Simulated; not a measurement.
# Cu4Te6Hf2Pb4N4H4Cl4, a composed functional: a self-consistent calculation at fixed positions

Program: an electronic-structure code (development build), plane waves with its own PAW datasets. The cell is a stack of two films. It was generated, and needn't be a real material.

## Input

Lengths are in Å, energies in eV and positions fractional. Keys for the starting density, mixing and convergence are left out.

```yaml
crystal:
  lattice:
    - [10.372208, -0.110202, -0.235478]
    - [0.363469, 7.17212, 0.04794]
    - [-0.194191, 0.069577, 8.604586]
  atoms:
    - { symbol: Cu, position: [0.679039, 0.379016, 0.205808] }
    - { symbol: Cu, position: [0.858463, 0.074642, 0.251001] }
    - { symbol: Te, position: [0.572267, 0.599984, 0.421721] }
    - { symbol: Te, position: [0.965411, 0.85452, 0.035587] }
    - { symbol: Te, position: [0.246734, 0.015282, 0.342369] }
    - { symbol: Te, position: [0.29248, 0.435111, 0.114977] }
    - { symbol: Cu, position: [0.322424, 0.658475, 0.361241] }
    - { symbol: Cu, position: [0.215989, 0.793667, 0.097283] }
    - { symbol: Te, position: [0.610101, 0.04657, 0.190828] }
    - { symbol: Te, position: [0.928118, 0.409733, 0.268551] }
    - { symbol: Hf, position: [0.448957, 0.284508, 0.389183] }
    - { symbol: Hf, position: [0.091607, 0.166198, 0.065592] }
    - { symbol: Pb, position: [0.678514, 0.884484, 0.56217] }
    - { symbol: Pb, position: [0.955852, 0.383627, 0.703523] }
    - { symbol: Pb, position: [0.177195, 0.791501, 0.560619] }
    - { symbol: Pb, position: [0.454106, 0.289105, 0.703776] }
    - { symbol: "N", position: [0.637267, 0.209179, 0.539818] }
    - { symbol: "N", position: [0.993374, 0.708505, 0.72406] }
    - { symbol: "N", position: [0.138988, 0.46589, 0.541055] }
    - { symbol: "N", position: [0.493185, 0.964533, 0.723589] }
    - { symbol: H, position: [0.69611, 0.30923, 0.570447] }
    - { symbol: H, position: [0.935157, 0.808964, 0.694838] }
    - { symbol: H, position: [0.195648, 0.3628, 0.571416] }
    - { symbol: H, position: [0.434489, 0.8644, 0.693665] }
    - { symbol: Cl, position: [0.301614, 0.644249, 0.884512] }
    - { symbol: Cl, position: [0.181188, 0.143605, 0.821793] }
    - { symbol: Cl, position: [0.802871, 0.030745, 0.881773] }
    - { symbol: Cl, position: [0.683012, 0.531842, 0.821759] }
kpoints:
  mp_grid: { grid: [2, 3, 2], shift: [0.5, 0.0, 0.0] }
magnetization:
  spin_polarized: false
scf:
  occupations: { method: gaussian, width: 0.0236 }
  lower_state_search: "off"
hamiltonian:
  pseudopotentials: { kind: paw }
  xc: { exchange: r2scan, correlation: pbe }
basis:
  ecutwfc: 500
```

## Result

- Free energy: -153560.6773 eV per cell, -5484.3099 eV per atom (its zero depends on the PAW datasets)
- Energy extrapolated to zero smearing: -153560.6769 eV per cell
- Valence electrons: 332
- k-points at the start of the run: 6
- Spin: not polarised

Electrons near each atom are the smooth valence density's integral over a sphere (radii in Å: Cu 1.40, Te 1.40, Hf 1.40, Pb 1.40, N 1.02, H 0.66, Cl 1.28). The spheres may overlap, only waves up to 11 Å⁻¹ are summed, and the values aren't ionic charges.

| Atom | Electrons |
|---|---|
| Cu 1 | 18.35 |
| Cu 2 | 18.40 |
| Te 3 | 14.34 |
| Te 4 | 14.18 |
| Te 5 | 14.30 |
| Te 6 | 14.21 |
| Cu 7 | 18.57 |
| Cu 8 | 18.52 |
| Te 9 | 14.16 |
| Te 10 | 14.12 |
| Hf 11 | 23.96 |
| Hf 12 | 23.95 |
| Pb 13 | 11.98 |
| Pb 14 | 11.80 |
| Pb 15 | 12.03 |
| Pb 16 | 11.95 |
| N 17 | 5.02 |
| N 18 | 4.92 |
| N 19 | 4.94 |
| N 20 | 4.88 |
| H 21 | 1.02 |
| H 22 | 1.12 |
| H 23 | 1.11 |
| H 24 | 1.02 |
| Cl 25 | 6.29 |
| Cl 26 | 6.33 |
| Cl 27 | 6.24 |
| Cl 28 | 6.16 |

Long-wave Fourier components of the smooth valence density, as its integral over the cell times exp(-iG·r), in electrons:

| h k l | d, Å | Re | Im |
|---|---|---|---|
| 1 0 0 | 10.356 | -3.78 | -28.5 |
| 0 0 1 | 8.597 | -9.04 | -78.1 |
| 0 1 0 | 7.175 | 4.91 | -30.9 |
| 1 0 -1 | 6.769 | 62.9 | -17.1 |
| 1 0 1 | 6.471 | 51.4 | 1.07 |
| 1 1 0 | 6.013 | 52.5 | 16.5 |
| 1 -1 0 | 5.789 | -2.06 | -2.82 |
| 0 1 1 | 5.551 | 0.70 | -10.4 |
| 0 1 -1 | 5.467 | 47.2 | -0.99 |
| 2 0 0 | 5.178 | -11.4 | -13.8 |
| 1 1 -1 | 4.959 | 16.5 | 37.6 |
| 1 1 1 | 4.896 | 11.1 | -58.5 |
| 1 -1 -1 | 4.889 | 11.1 | 6.41 |
| 1 -1 1 | 4.719 | 22.2 | 14.4 |

This state isn't known to be the ground state.
